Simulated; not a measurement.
# Y2P2O8, a composed functional: a self-consistent calculation at fixed positions

Program: an electronic-structure code (development build), plane waves with its own PAW datasets. The cell is a known structure type with other elements put in, at an estimated volume. It was generated, and needn't be a real material.

## Input

Lengths are in Å, energies in eV and positions fractional. Keys for the starting density, mixing and convergence are left out.

```yaml
crystal:
  lattice:
    - [-3.419429, 3.419429, 3.111233]
    - [3.419429, -3.419429, 3.111233]
    - [3.419429, 3.419429, -3.111233]
  atoms:
    - { symbol: "Y", position: [0.0, 0.0, 0.0] }
    - { symbol: "Y", position: [0.75, 0.25, 0.5] }
    - { symbol: P, position: [0.5, 0.5, 0.0] }
    - { symbol: P, position: [0.25, 0.75, 0.5] }
    - { symbol: O, position: [0.477, 0.301, 0.176] }
    - { symbol: O, position: [0.051, 0.375, 0.324] }
    - { symbol: O, position: [0.125, 0.301, 0.824] }
    - { symbol: O, position: [0.051, 0.727, 0.676] }
    - { symbol: O, position: [0.273, 0.949, 0.324] }
    - { symbol: O, position: [0.699, 0.523, 0.824] }
    - { symbol: O, position: [0.625, 0.949, 0.676] }
    - { symbol: O, position: [0.699, 0.875, 0.176] }
kpoints:
  mp_grid: { grid: [4, 4, 4], shift: [0.5, 0.5, 0.5] }
magnetization:
  spin_polarized: false
scf:
  occupations: { method: fermi_dirac }
  lower_state_search: "off"
hamiltonian:
  pseudopotentials: { kind: paw }
  xc: { exchange: r2scan, correlation: pbe }
basis:
  ecutwfc: 500
```

## Result

- Free energy: -13798.2223 eV per cell, -1149.8519 eV per atom (its zero depends on the PAW datasets)
- Energy extrapolated to zero smearing: -13798.2223 eV per cell
- Valence electrons: 80
- k-points at the start of the run: 11
- Spin: not polarised

Electrons near each atom are the smooth valence density's integral over a sphere (radii in Å: Y 1.40, P 1.39, O 0.95). The spheres may overlap, only waves up to 11 Å⁻¹ are summed, and the values aren't ionic charges.

| Atom | Electrons |
|---|---|
| Y 1 | 9.21 |
| Y 2 | 9.21 |
| P 3 | 6.52 |
| P 4 | 6.52 |
| O 5 | 5.81 |
| O 6 | 5.81 |
| O 7 | 5.81 |
| O 8 | 5.81 |
| O 9 | 5.81 |
| O 10 | 5.81 |
| O 11 | 5.81 |
| O 12 | 5.81 |

Long-wave Fourier components of the smooth valence density, as its integral over the cell times exp(-iG·r), in electrons:

| h k l | d, Å | Re | Im |
|---|---|---|---|
| 0 1 0 | 4.603 | 5.48 | -5.48 |
| 0 1 -1 | 4.603 | 5.48 | 5.48 |
| 1 0 0 | 4.603 | 5.48 | 5.48 |
| 1 0 -1 | 4.603 | 5.48 | -5.48 |
| 1 -1 1 | 3.419 | 23.6 | 0.00 |
| 1 -1 -1 | 3.419 | 23.6 | 0.00 |
| 0 1 1 | 2.745 | -4.37 | -4.37 |
| 0 1 -2 | 2.745 | -4.37 | 4.37 |
| 1 0 1 | 2.745 | -4.37 | 4.37 |
| 1 0 -2 | 2.745 | -4.37 | -4.37 |
| 1 -2 0 | 2.745 | -4.37 | 4.37 |
| 1 -2 1 | 2.745 | -4.37 | -4.37 |
| 2 -1 0 | 2.745 | -4.37 | 4.37 |
| 2 -1 -1 | 2.745 | -4.37 | -4.37 |

This state isn't known to be the ground state.
